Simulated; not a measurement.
# PbN6Mg, r2SCAN: a self-consistent calculation at fixed positions

Program: an electronic-structure code (development build), plane waves with its own PAW datasets. The cell is a known structure type with other elements put in, at an estimated volume. It was generated, and needn't be a real material.

## Input

Lengths are in Å, energies in eV and positions fractional. Keys for the starting density, mixing and convergence are left out.

```yaml
crystal:
  lattice:
    - [2.551054, 4.418553, 0.0]
    - [-2.551054, 4.418553, 0.0]
    - [0.0, -2.945699, 4.618994]
  atoms:
    - { symbol: Pb, position: [0.5, 0.5, 0.5] }
    - { symbol: "N", position: [0.239, 0.619, 0.76] }
    - { symbol: "N", position: [0.902, 0.239, 0.76] }
    - { symbol: "N", position: [0.619, 0.902, 0.76] }
    - { symbol: "N", position: [0.761, 0.381, 0.24] }
    - { symbol: "N", position: [0.098, 0.761, 0.24] }
    - { symbol: "N", position: [0.381, 0.098, 0.24] }
    - { symbol: Mg, position: [0.0, 0.0, 0.0] }
kpoints:
  mp_grid: { grid: [4, 4, 4], shift: [0.0, 0.0, 0.0] }
magnetization:
  spin_polarized: false
scf:
  occupations: { method: fermi_dirac, width: 0.0422 }
  lower_state_search: "off"
hamiltonian:
  pseudopotentials: { kind: paw }
  xc: r2scan
basis:
  ecutwfc: 500
```

## Result

- Free energy: -16129.6000 eV per cell, -2016.2000 eV per atom (its zero depends on the PAW datasets)
- Energy extrapolated to zero smearing: -16129.5662 eV per cell
- Valence electrons: 54
- k-points at the start of the run: 14
- Spin: not polarised

Electrons near each atom are the smooth valence density's integral over a sphere (radii in Å: Pb 1.40, N 1.02, Mg 1.40). The spheres may overlap, only waves up to 11 Å⁻¹ are summed, and the values aren't ionic charges.

| Atom | Electrons |
|---|---|
| Pb 1 | 12.74 |
| N 2 | 4.44 |
| N 3 | 4.44 |
| N 4 | 4.44 |
| N 5 | 4.44 |
| N 6 | 4.44 |
| N 7 | 4.44 |
| Mg 8 | 10.89 |

Long-wave Fourier components of the smooth valence density, as its integral over the cell times exp(-iG·r), in electrons:

| h k l | d, Å | Re | Im |
|---|---|---|---|
| 0 0 1 | 4.619 | -0.24 | 0.00 |
| 0 1 0 | 4.210 | -0.26 | 0.00 |
| 1 1 -1 | 4.210 | -0.26 | 0.00 |
| 1 0 0 | 4.210 | -0.26 | 0.00 |
| 0 1 -1 | 3.725 | 18.7 | 0.00 |
| 1 1 0 | 3.725 | 18.7 | 0.00 |
| 1 0 -1 | 3.725 | 18.7 | 0.00 |
| 1 1 -2 | 2.726 | 12.2 | 0.00 |
| 0 1 1 | 2.726 | 12.2 | 0.00 |
| 1 0 1 | 2.726 | 12.2 | 0.00 |
| 1 2 -1 | 2.551 | 4.84 | 0.00 |
| 2 1 -1 | 2.551 | 4.84 | 0.00 |
| 1 -1 0 | 2.551 | 4.84 | 0.00 |
| 0 1 -2 | 2.348 | 0.18 | 0.00 |

This state isn't known to be the ground state.
